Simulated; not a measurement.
# Cu2Cs2Se6Y2, PBE: a self-consistent calculation at fixed positions

Program: an electronic-structure code (development build), plane waves with its own PAW datasets. The cell is a known structure type with other elements put in, then strained and with its atoms displaced. It was generated, and needn't be a real material.

## Input

Lengths are in Å, energies in eV and positions fractional. Keys for the starting density, mixing and convergence are left out.

```yaml
crystal:
  lattice:
    - [4.347862, 0.108939, -0.166429]
    - [1.99192, -7.29812, -0.230104]
    - [0.426832, -0.225478, -10.740926]
  atoms:
    - { symbol: Cu, position: [0.478608, 0.041885, 0.743502] }
    - { symbol: Cu, position: [0.598697, 0.937638, 0.250946] }
    - { symbol: Cs, position: [0.687058, 0.544679, 0.759163] }
    - { symbol: Cs, position: [0.228642, 0.487052, 0.248186] }
    - { symbol: Se, position: [0.391148, 0.282497, 0.942156] }
    - { symbol: Se, position: [0.66082, 0.703939, 0.440438] }
    - { symbol: Se, position: [0.637481, 0.723521, 0.072185] }
    - { symbol: Se, position: [0.359824, 0.281852, 0.524069] }
    - { symbol: "Y", position: [0.982783, 0.989275, 0.003521] }
    - { symbol: "Y", position: [0.039436, 0.022344, 0.502861] }
    - { symbol: Se, position: [0.07384, 0.851084, 0.766846] }
    - { symbol: Se, position: [0.978208, 0.124161, 0.257871] }
kpoints:
  mp_grid: { grid: [4, 3, 2], shift: [0.5, 0.5, 0.0] }
magnetization:
  spin_polarized: false
scf:
  occupations: { method: fermi_dirac }
  lower_state_search: "off"
hamiltonian:
  pseudopotentials: { kind: paw }
  xc: pbe
basis:
  ecutwfc: 420
```

## Result

- Free energy: -65115.2111 eV per cell, -5426.2676 eV per atom (its zero depends on the PAW datasets)
- Energy extrapolated to zero smearing: -65115.0544 eV per cell
- Valence electrons: 174
- k-points at the start of the run: 12
- Spin: not polarised

Electrons near each atom are the smooth valence density's integral over a sphere (radii in Å: Cu 1.40, Cs 1.40, Se 1.40, Y 1.40). The spheres may overlap, only waves up to 11 Å⁻¹ are summed, and the values aren't ionic charges.

| Atom | Electrons |
|---|---|
| Cu 1 | 18.20 |
| Cu 2 | 18.37 |
| Cs 3 | 6.75 |
| Cs 4 | 6.74 |
| Se 5 | 14.90 |
| Se 6 | 14.88 |
| Se 7 | 15.01 |
| Se 8 | 14.96 |
| Y 9 | 8.75 |
| Y 10 | 8.77 |
| Se 11 | 15.11 |
| Se 12 | 15.09 |

Long-wave Fourier components of the smooth valence density, as its integral over the cell times exp(-iG·r), in electrons:

| h k l | d, Å | Re | Im |
|---|---|---|---|
| 0 0 1 | 10.709 | -0.76 | -4.75 |
| 0 1 0 | 7.340 | 45.0 | 4.21 |
| 0 1 1 | 6.183 | 6.79 | 4.78 |
| 0 1 -1 | 5.934 | -4.78 | 4.14 |
| 0 0 2 | 5.355 | -15.0 | 6.71 |
| 0 1 2 | 4.419 | -27.7 | -10.9 |
| 0 1 -2 | 4.238 | -36.7 | -7.98 |
| 1 0 0 | 4.216 | -26.2 | 4.58 |
| 1 1 0 | 4.098 | -28.3 | 4.33 |
| 1 0 1 | 4.013 | 21.6 | -2.37 |
| 1 1 1 | 3.945 | -11.0 | 10.9 |
| 1 0 -1 | 3.840 | -23.4 | 7.87 |
| 1 1 -1 | 3.721 | 20.3 | -0.25 |
| 0 2 0 | 3.670 | -3.09 | -0.87 |

This state isn't known to be the ground state.
